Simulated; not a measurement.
# AlCl2, r2SCAN: a self-consistent calculation at fixed positions

Program: an electronic-structure code (development build), plane waves with its own PAW datasets. The cell is a known structure type with other elements put in, then strained and with its atoms displaced. It was generated, and needn't be a real material.

## Input

Lengths are in Å, energies in eV and positions fractional. Keys for the starting density, mixing and convergence are left out.

```yaml
crystal:
  lattice:
    - [3.736183, 0.039845, 0.089317]
    - [-1.833585, 3.071176, 0.052929]
    - [0.118103, -1.882705, 5.729768]
  atoms:
    - { symbol: Al, position: [0.983391, 0.030842, 0.016236] }
    - { symbol: Cl, position: [0.313477, 0.565649, 0.758584] }
    - { symbol: Cl, position: [0.753069, 0.529734, 0.211913] }
kpoints:
  mp_grid: { grid: [6, 6, 3], shift: [0.0, 0.0, 0.0] }
magnetization:
  spin_polarized: false
scf:
  occupations: { method: gaussian, width: 0.1308 }
  lower_state_search: "off"
hamiltonian:
  pseudopotentials: { kind: paw }
  xc: r2scan
basis:
  ecutwfc: 500
```

## Result

- Free energy: -2709.8237 eV per cell, -903.2746 eV per atom (its zero depends on the PAW datasets)
- Energy extrapolated to zero smearing: -2709.8128 eV per cell
- Valence electrons: 17
- k-points at the start of the run: 56
- Spin: not polarised

Electrons near each atom are the smooth valence density's integral over a sphere (radii in Å: Al 1.40, Cl 1.28). The spheres may overlap, only waves up to 11 Å⁻¹ are summed, and the values aren't ionic charges.

| Atom | Electrons |
|---|---|
| Al 1 | 2.15 |
| Cl 2 | 6.24 |
| Cl 3 | 6.35 |

Long-wave Fourier components of the smooth valence density, as its integral over the cell times exp(-iG·r), in electrons:

| h k l | d, Å | Re | Im |
|---|---|---|---|
| 0 0 1 | 5.782 | 3.46 | 0.03 |
| 1 0 0 | 3.210 | -0.85 | 0.28 |
| 1 -1 0 | 3.110 | 1.05 | 0.18 |
| 0 1 -1 | 3.007 | 0.17 | 0.04 |
| 1 -1 1 | 2.983 | -6.20 | -1.16 |
| 0 1 0 | 2.966 | -6.11 | 1.93 |
| 1 0 -1 | 2.951 | -6.09 | 2.12 |
| 0 0 2 | 2.891 | -5.78 | -1.27 |
| 1 0 1 | 2.681 | 5.73 | -0.71 |
| 1 -1 -1 | 2.547 | 5.48 | 0.06 |
| 0 1 -2 | 2.444 | 4.33 | -2.26 |
| 0 1 1 | 2.380 | -1.16 | 0.24 |
| 1 -1 2 | 2.349 | -1.60 | -0.47 |
| 1 0 -2 | 2.279 | -0.49 | 0.22 |

This state isn't known to be the ground state.
